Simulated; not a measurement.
# P6Be2, a composed functional: a self-consistent calculation at fixed positions

Program: an electronic-structure code (development build), plane waves with its own PAW datasets. The cell is a known structure type with other elements put in, then strained and with its atoms displaced. It was generated, and needn't be a real material.

## Input

Lengths are in Å, energies in eV and positions fractional. Keys for the starting density, mixing and convergence are left out.

```yaml
crystal:
  lattice:
    - [3.475544, 1.980849, 3.270233]
    - [-3.459841, 1.976739, 3.256198]
    - [0.004292, -4.000699, 3.28942]
  atoms:
    - { symbol: P, position: [0.791666, 0.266168, 0.840794] }
    - { symbol: P, position: [0.799097, 0.809805, 0.223344] }
    - { symbol: P, position: [0.23954, 0.821644, 0.808685] }
    - { symbol: P, position: [0.225893, 0.7421, 0.22254] }
    - { symbol: P, position: [0.72181, 0.182334, 0.199935] }
    - { symbol: P, position: [0.153162, 0.210469, 0.759436] }
    - { symbol: Be, position: [0.272157, 0.298328, 0.237398] }
    - { symbol: Be, position: [0.78133, 0.782642, 0.761972] }
kpoints:
  mp_grid: { grid: [2, 2, 2], shift: [0, 0, 0] }
magnetization:
  spin_polarized: false
scf:
  occupations: { method: fermi_dirac }
hamiltonian:
  pseudopotentials: { kind: paw }
  xc:
    exchange: pbe
    correlation: pbe
    exx: { coeff: 0.14, omega: 0.112 }
basis:
  ecutwfc: 420
```

## Result

The hybrid ran on the mesh above. Its free energy and density were then corrected to a 4×4×4 mesh, by adding the change that a PBE run showed between the two meshes.

- Free energy: -4715.9365 eV per cell, -589.4921 eV per atom (its zero depends on the PAW datasets)
- Valence electrons: 34
- k-points at the start of the run: 8
- Spin: not polarised

Electrons near each atom are the smooth valence density's integral over a sphere (radii in Å: P 1.39, Be 1.31). The spheres may overlap, only waves up to 11 Å⁻¹ are summed, and the values aren't ionic charges.

| Atom | Electrons |
|---|---|
| P 1 | 5.49 |
| P 2 | 5.01 |
| P 3 | 4.93 |
| P 4 | 4.76 |
| P 5 | 5.46 |
| P 6 | 5.28 |
| Be 7 | 1.53 |
| Be 8 | 1.47 |

Long-wave Fourier components of the smooth valence density, as its integral over the cell times exp(-iG·r), in electrons:

| h k l | d, Å | Re | Im |
|---|---|---|---|
| 0 0 1 | 5.127 | 5.81 | -0.51 |
| 1 0 0 | 5.119 | 4.13 | 0.33 |
| 0 1 0 | 5.099 | 4.38 | -0.21 |
| 1 0 1 | 3.813 | 3.87 | 2.93 |
| 0 1 1 | 3.801 | 4.49 | -0.56 |
| 1 1 0 | 3.777 | 4.42 | 0.46 |
| 1 -1 0 | 3.468 | -2.99 | 0.67 |
| 1 0 -1 | 3.458 | -2.29 | -0.60 |
| 0 1 -1 | 3.454 | -2.51 | -0.55 |
| 1 1 1 | 3.272 | 8.02 | 0.01 |
| 1 -1 1 | 2.874 | -1.35 | 0.44 |
| 1 -1 -1 | 2.871 | -2.06 | -0.39 |
| 1 1 -1 | 2.853 | -2.86 | -0.02 |
| 0 0 2 | 2.563 | -6.12 | 0.55 |

This state isn't known to be the ground state.
